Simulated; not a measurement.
# MgI, a composed functional: a self-consistent calculation at fixed positions

Program: an electronic-structure code (development build), plane waves with its own PAW datasets. The cell is a known structure type with other elements put in, then strained and with its atoms displaced. It was generated, and needn't be a real material.

## Input

Lengths are in Å, energies in eV and positions fractional. Keys for the starting density, mixing and convergence are left out.

```yaml
crystal:
  lattice:
    - [4.233577, -0.010426, 0.006647]
    - [-0.010426, 4.203751, 0.009863]
    - [0.006647, 0.009863, 4.183365]
  atoms:
    - { symbol: Mg, position: [0.988633, 0.001482, 0.014253] }
    - { symbol: I, position: [0.517485, 0.486163, 0.520595] }
kpoints:
  mp_grid: { grid: [3, 3, 3], shift: [0, 0, 0] }
magnetization:
  spin_polarized: false
scf:
  occupations: { method: fermi_dirac, width: 0.0118 }
hamiltonian:
  pseudopotentials: { kind: paw }
  xc:
    exchange: pbe
    correlation: pbe
    exx: { coeff: 0.222, omega: 0.119 }
basis:
  ecutwfc: 420
```

## Result

The hybrid ran on the mesh above. Its free energy and density were then corrected to a 4×4×4 mesh, by adding the change that a PBE run showed between the two meshes.

- Free energy: -9441.3451 eV per cell, -4720.6725 eV per atom (its zero depends on the PAW datasets)
- Valence electrons: 27
- k-points at the start of the run: 14
- Spin: not polarised

Electrons near each atom are the smooth valence density's integral over a sphere (radii in Å: Mg 1.40, I 1.40). The spheres may overlap, only waves up to 11 Å⁻¹ are summed, and the values aren't ionic charges.

| Atom | Electrons |
|---|---|
| Mg 1 | 8.56 |
| I 2 | 15.01 |

Long-wave Fourier components of the smooth valence density, as its integral over the cell times exp(-iG·r), in electrons:

| h k l | d, Å | Re | Im |
|---|---|---|---|
| 1 0 0 | 4.234 | -4.82 | 1.97 |
| 0 1 0 | 4.204 | -4.80 | -1.18 |
| 0 0 1 | 4.183 | -4.78 | 0.94 |
| 1 -1 0 | 2.990 | 16.8 | -1.41 |
| 1 0 1 | 2.980 | 16.7 | -2.50 |
| 1 1 0 | 2.976 | 17.0 | 0.20 |
| 0 1 1 | 2.972 | 16.9 | -1.11 |
| 1 0 -1 | 2.971 | 16.9 | 1.31 |
| 0 1 -1 | 2.958 | 16.7 | 2.70 |
| 1 -1 -1 | 2.434 | -1.81 | 1.64 |
| 1 -1 1 | 2.432 | -1.30 | 2.55 |
| 1 1 1 | 2.431 | -1.64 | 1.06 |
| 1 1 -1 | 2.418 | -1.73 | 0.10 |
| 2 0 0 | 2.117 | 12.7 | -0.65 |

This state isn't known to be the ground state.
